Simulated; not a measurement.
# Fe2Ti2S2O2, PBE0: a self-consistent calculation at fixed positions

Program: an electronic-structure code (development build), plane waves with its own PAW datasets. The cell is a known structure type with other elements put in, at an estimated volume. It was generated, and needn't be a real material.

## Input

Lengths are in Å, energies in eV and positions fractional. Keys for the starting density, mixing and convergence are left out.

```yaml
crystal:
  lattice:
    - [1.751419, 3.033546, 0.0]
    - [-1.751419, 3.033546, 0.0]
    - [0.0, 0.0, 10.595621]
  atoms:
    - { symbol: Fe, position: [0.0, 0.0, 0.44016] }
    - { symbol: Fe, position: [0.0, 0.0, 0.94016] }
    - { symbol: Ti, position: [0.33333, 0.33334, 0.70707] }
    - { symbol: Ti, position: [0.66667, 0.66666, 0.20707] }
    - { symbol: S, position: [0.66667, 0.66666, 0.52821] }
    - { symbol: S, position: [0.33333, 0.33334, 0.02821] }
    - { symbol: O, position: [0.0, 0.0, 0.2756] }
    - { symbol: O, position: [0.0, 0.0, 0.7756] }
kpoints:
  mp_grid: { grid: [4, 4, 1], shift: [0, 0, 0] }
magnetization:
  spin_polarized: false
scf:
  occupations: { method: gaussian, width: 0.078 }
hamiltonian:
  pseudopotentials: { kind: paw }
  xc: pbe0
basis:
  ecutwfc: 420
```

## Result

The hybrid ran on the mesh above. Its free energy and density were then corrected to a 6×6×2 mesh, by adding the change that a PBE run showed between the two meshes.

- Free energy: -16896.4183 eV per cell, -2112.0523 eV per atom (its zero depends on the PAW datasets)
- Valence electrons: 80
- k-points at the start of the run: 4
- Spin: not polarised

Electrons near each atom are the smooth valence density's integral over a sphere (radii in Å: Fe 1.40, Ti 1.40, S 1.32, O 0.95). The spheres may overlap, only waves up to 11 Å⁻¹ are summed, and the values aren't ionic charges.

| Atom | Electrons |
|---|---|
| Fe 1 | 16.57 |
| Fe 2 | 16.57 |
| Ti 3 | 10.68 |
| Ti 4 | 10.68 |
| S 5 | 5.65 |
| S 6 | 5.65 |
| O 7 | 5.80 |
| O 8 | 5.80 |

Long-wave Fourier components of the smooth valence density, as its integral over the cell times exp(-iG·r), in electrons:

| h k l | d, Å | Re | Im |
|---|---|---|---|
| 0 0 2 | 5.298 | 2.25 | 9.51 |
| 0 1 0 | 3.034 | 22.1 | 0.00 |
| 1 0 0 | 3.034 | 22.1 | 0.00 |
| 1 1 0 | 3.034 | 22.1 | 0.00 |
| 0 1 1 | 2.916 | 11.0 | -0.96 |
| 0 1 -1 | 2.916 | -11.0 | -0.96 |
| 1 0 1 | 2.916 | 11.0 | -0.96 |
| 1 0 -1 | 2.916 | -11.0 | -0.96 |
| 1 1 1 | 2.916 | -11.0 | 0.96 |
| 1 1 -1 | 2.916 | 11.0 | 0.96 |
| 0 0 4 | 2.649 | 17.2 | 25.2 |
| 0 1 2 | 2.632 | 11.3 | 21.0 |
| 0 1 -2 | 2.632 | 11.3 | -21.0 |
| 1 0 2 | 2.632 | 11.3 | 21.0 |

This state isn't known to be the ground state.
